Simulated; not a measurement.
# Ge2Y2Au2, a composed functional: a self-consistent calculation at fixed positions

Program: an electronic-structure code (development build), plane waves with its own PAW datasets. The cell is a known structure type with other elements put in, then strained and with its atoms displaced. It was generated, and needn't be a real material.

## Input

Lengths are in Å, energies in eV and positions fractional. Keys for the starting density, mixing and convergence are left out.

```yaml
crystal:
  lattice:
    - [4.111176, -0.006956, -0.049417]
    - [-2.061612, 3.543223, 0.026715]
    - [-0.094618, 0.004435, 7.775729]
  atoms:
    - { symbol: Ge, position: [0.308962, 0.629617, 0.247264] }
    - { symbol: Ge, position: [0.624094, 0.278835, 0.747248] }
    - { symbol: "Y", position: [0.034357, 0.038146, 0.997132] }
    - { symbol: "Y", position: [0.033316, 0.921283, 0.525763] }
    - { symbol: Au, position: [0.302402, 0.633503, 0.733194] }
    - { symbol: Au, position: [0.620188, 0.353103, 0.211297] }
kpoints:
  mp_grid: { grid: [3, 3, 1], shift: [0, 0, 0] }
magnetization:
  spin_polarized: false
scf:
  occupations: { method: fermi_dirac }
hamiltonian:
  pseudopotentials: { kind: paw }
  xc:
    exchange: pbe
    correlation: pbe
    exx: { coeff: 0.104, omega: 0.161 }
basis:
  ecutwfc: 420
```

## Result

The hybrid ran on the mesh above. Its free energy and density were then corrected to a 5×5×3 mesh, by adding the change that a PBE run showed between the two meshes.

- Free energy: -42592.7118 eV per cell, -7098.7853 eV per atom (its zero depends on the PAW datasets)
- Valence electrons: 88
- k-points at the start of the run: 5
- Spin: not polarised

Electrons near each atom are the smooth valence density's integral over a sphere (radii in Å: Ge 1.40, Y 1.40, Au 1.40). The spheres may overlap, only waves up to 11 Å⁻¹ are summed, and the values aren't ionic charges.

| Atom | Electrons |
|---|---|
| Ge 1 | 13.71 |
| Ge 2 | 13.69 |
| Y 3 | 9.02 |
| Y 4 | 9.06 |
| Au 5 | 18.41 |
| Au 6 | 18.45 |

Long-wave Fourier components of the smooth valence density, as the integral over the cell of the density times exp(-iG·r), in electrons:

| h k l | d, Å | Re | Im |
|---|---|---|---|
| 0 0 1 | 7.774 | 2.51 | 2.12 |
| 0 0 2 | 3.887 | -35.0 | -12.3 |
| 1 -1 0 | 3.560 | -7.49 | -4.79 |
| 1 0 0 | 3.549 | -13.2 | -8.61 |
| 0 1 0 | 3.540 | -14.6 | -1.98 |
| 1 -1 -1 | 3.263 | 6.58 | 5.31 |
| 1 0 -1 | 3.254 | -5.32 | 0.71 |
| 0 1 1 | 3.223 | -2.32 | -2.05 |
| 0 1 -1 | 3.220 | 1.45 | -12.2 |
| 1 -1 1 | 3.211 | -2.85 | -5.39 |
| 1 0 1 | 3.204 | 1.96 | 5.21 |
| 1 -1 -2 | 2.654 | 26.4 | -3.93 |
| 1 0 -2 | 2.648 | 27.1 | 0.24 |
| 0 1 2 | 2.619 | 26.1 | 6.49 |

This state isn't known to be the ground state.
